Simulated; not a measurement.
# Tl4Ca2Br4, a composed functional: a self-consistent calculation at fixed positions

Program: an electronic-structure code (development build), plane waves with its own PAW datasets. The cell is a known structure type with other elements put in, then strained and with its atoms displaced. It was generated, and needn't be a real material.

## Input

Lengths are in Å, energies in eV and positions fractional. Keys for the starting density, mixing and convergence are left out.

```yaml
crystal:
  lattice:
    - [4.801794, 0.110659, -0.039479]
    - [0.110659, 4.999903, 0.005094]
    - [-0.097421, 0.012569, 12.231512]
  atoms:
    - { symbol: Tl, position: [0.29154, 0.194629, 0.338855] }
    - { symbol: Tl, position: [0.701656, 0.749875, 0.662631] }
    - { symbol: Ca, position: [0.244651, 0.269972, 0.759127] }
    - { symbol: Ca, position: [0.724295, 0.731378, 0.261781] }
    - { symbol: Br, position: [0.260316, 0.334286, 0.121944] }
    - { symbol: Br, position: [0.754115, 0.776767, 0.900476] }
    - { symbol: Tl, position: [0.776411, 0.254605, 0.001099] }
    - { symbol: Tl, position: [0.229885, 0.699647, 0.992398] }
    - { symbol: Br, position: [0.764129, 0.251708, 0.510329] }
    - { symbol: Br, position: [0.248909, 0.772068, 0.50274] }
kpoints:
  mp_grid: { grid: [4, 4, 2], shift: [0.0, 0.5, 0.5] }
magnetization:
  spin_polarized: false
scf:
  occupations: { method: fermi_dirac, width: 0.0215 }
  lower_state_search: "off"
hamiltonian:
  pseudopotentials: { kind: paw }
  xc: { exchange: r2scan, correlation: pbe }
basis:
  ecutwfc: 500
```

## Result

- Free energy: -60640.3664 eV per cell, -6064.0366 eV per atom (its zero depends on the PAW datasets)
- Energy extrapolated to zero smearing: -60640.3634 eV per cell
- Valence electrons: 100
- k-points at the start of the run: 16
- Spin: not polarised

Electrons near each atom are the smooth valence density's integral over a sphere (radii in Å: Tl 1.40, Ca 1.40, Br 1.40). The spheres may overlap, only waves up to 11 Å⁻¹ are summed, and the values aren't ionic charges.

| Atom | Electrons |
|---|---|
| Tl 1 | 11.29 |
| Tl 2 | 11.24 |
| Ca 3 | 8.23 |
| Ca 4 | 8.23 |
| Br 5 | 6.38 |
| Br 6 | 6.36 |
| Tl 7 | 11.38 |
| Tl 8 | 11.55 |
| Br 9 | 6.11 |
| Br 10 | 6.14 |

Long-wave Fourier components of the smooth valence density, as its integral over the cell times exp(-iG·r), in electrons:

| h k l | d, Å | Re | Im |
|---|---|---|---|
| 0 0 1 | 12.230 | 8.40 | 0.40 |
| 0 0 2 | 6.115 | 9.34 | 2.00 |
| 0 1 0 | 4.996 | -2.83 | 0.61 |
| 1 0 0 | 4.798 | -3.31 | -0.38 |
| 0 1 1 | 4.629 | -14.4 | -1.70 |
| 0 1 -1 | 4.621 | 0.99 | 0.23 |
| 1 0 -1 | 4.491 | 12.3 | -1.86 |
| 1 0 1 | 4.442 | -2.12 | 0.93 |
| 0 0 3 | 4.077 | 23.2 | 2.92 |
| 0 1 2 | 3.874 | 4.11 | 5.14 |
| 0 1 -2 | 3.864 | -8.09 | -4.51 |
| 1 0 -2 | 3.805 | -2.13 | 0.43 |
| 1 0 2 | 3.745 | 13.7 | 1.46 |
| 1 1 0 | 3.541 | -11.7 | -0.39 |

This state isn't known to be the ground state.
